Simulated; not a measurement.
# Ir4Si4, r2SCAN with spin-orbit coupling: a self-consistent calculation at fixed positions

Program: an electronic-structure code (development build), plane waves with its own PAW datasets. The cell is strained, with displaced atoms. It was generated, and needn't be a real material.

## Input

Lengths are in Å, energies in eV and positions fractional. Keys for the starting density, mixing and convergence are left out.

```yaml
crystal:
  lattice:
    - [5.568479, -0.01604, -0.020697]
    - [-0.009297, 3.182431, 0.062765]
    - [-0.023381, 0.122335, 6.286543]
  atoms:
    - { symbol: Ir, position: [0.47769, 0.77681, 0.20504], spin: 1, spin_axis: [0.40987, 0.51383, 0.75365] }
    - { symbol: Ir, position: [0.978507, 0.787477, 0.299718], spin: 1, spin_axis: [0.40987, 0.51383, 0.75365] }
    - { symbol: Ir, position: [0.517636, 0.305619, 0.783782], spin: 1, spin_axis: [0.40987, 0.51383, 0.75365] }
    - { symbol: Ir, position: [0.030815, 0.250925, 0.741817], spin: 1, spin_axis: [0.40987, 0.51383, 0.75365] }
    - { symbol: Si, position: [0.335608, 0.258875, 0.444449] }
    - { symbol: Si, position: [0.839731, 0.298718, 0.085018] }
    - { symbol: Si, position: [0.66887, 0.727701, 0.592398] }
    - { symbol: Si, position: [0.183403, 0.672443, 0.914951] }
kpoints:
  mp_grid: { grid: [3, 6, 3], shift: [0.0, 0.5, 0.0] }
magnetization:
  noncollinear: true
  spin_orbit: true
scf:
  occupations: { method: fermi_dirac, width: 0.0685 }
hamiltonian:
  pseudopotentials: { kind: paw_fr }
  xc: r2scan
basis:
  ecutwfc: 500
```

## Result

- Free energy: -50252.8273 eV per cell, -6281.6034 eV per atom (its zero depends on the PAW datasets)
- Energy extrapolated to zero smearing: -50252.8133 eV per cell
- Valence electrons: 84
- k-points at the start of the run: 54
- Spin: spinor wavefunctions, with every site's spin moment under 0.01 μB

Electrons near each atom are the smooth valence density's integral over a sphere (radii in Å: Ir 1.40, Si 1.40). The spheres may overlap, only waves up to 11 Å⁻¹ are summed, and the values aren't ionic charges.

| Atom | Electrons |
|---|---|
| Ir 1 | 16.27 |
| Ir 2 | 16.37 |
| Ir 3 | 16.75 |
| Ir 4 | 16.73 |
| Si 5 | 4.12 |
| Si 6 | 4.34 |
| Si 7 | 4.77 |
| Si 8 | 5.14 |

Long-wave Fourier components of the smooth valence density, as the integral over the cell of the density times exp(-iG·r), in electrons:

| h k l | d, Å | Re | Im |
|---|---|---|---|
| 0 0 1 | 6.283 | 1.81 | 1.57 |
| 1 0 0 | 5.568 | -0.30 | -1.41 |
| 1 0 -1 | 4.182 | -8.36 | -0.47 |
| 1 0 1 | 4.152 | -5.78 | -0.74 |
| 0 1 0 | 3.181 | -0.78 | 0.12 |
| 0 0 2 | 3.141 | -34.8 | 3.44 |
| 0 1 1 | 2.884 | 33.2 | -8.78 |
| 0 1 -1 | 2.794 | -34.9 | 5.45 |
| 2 0 0 | 2.784 | 33.7 | -0.41 |
| 1 -1 0 | 2.768 | 4.39 | 0.51 |
| 1 1 0 | 2.755 | 2.66 | -0.86 |
| 1 0 -2 | 2.745 | -0.70 | -4.90 |
| 1 0 2 | 2.728 | -0.16 | 6.15 |
| 1 -1 -1 | 2.569 | -3.05 | -0.37 |

This state isn't known to be the ground state.
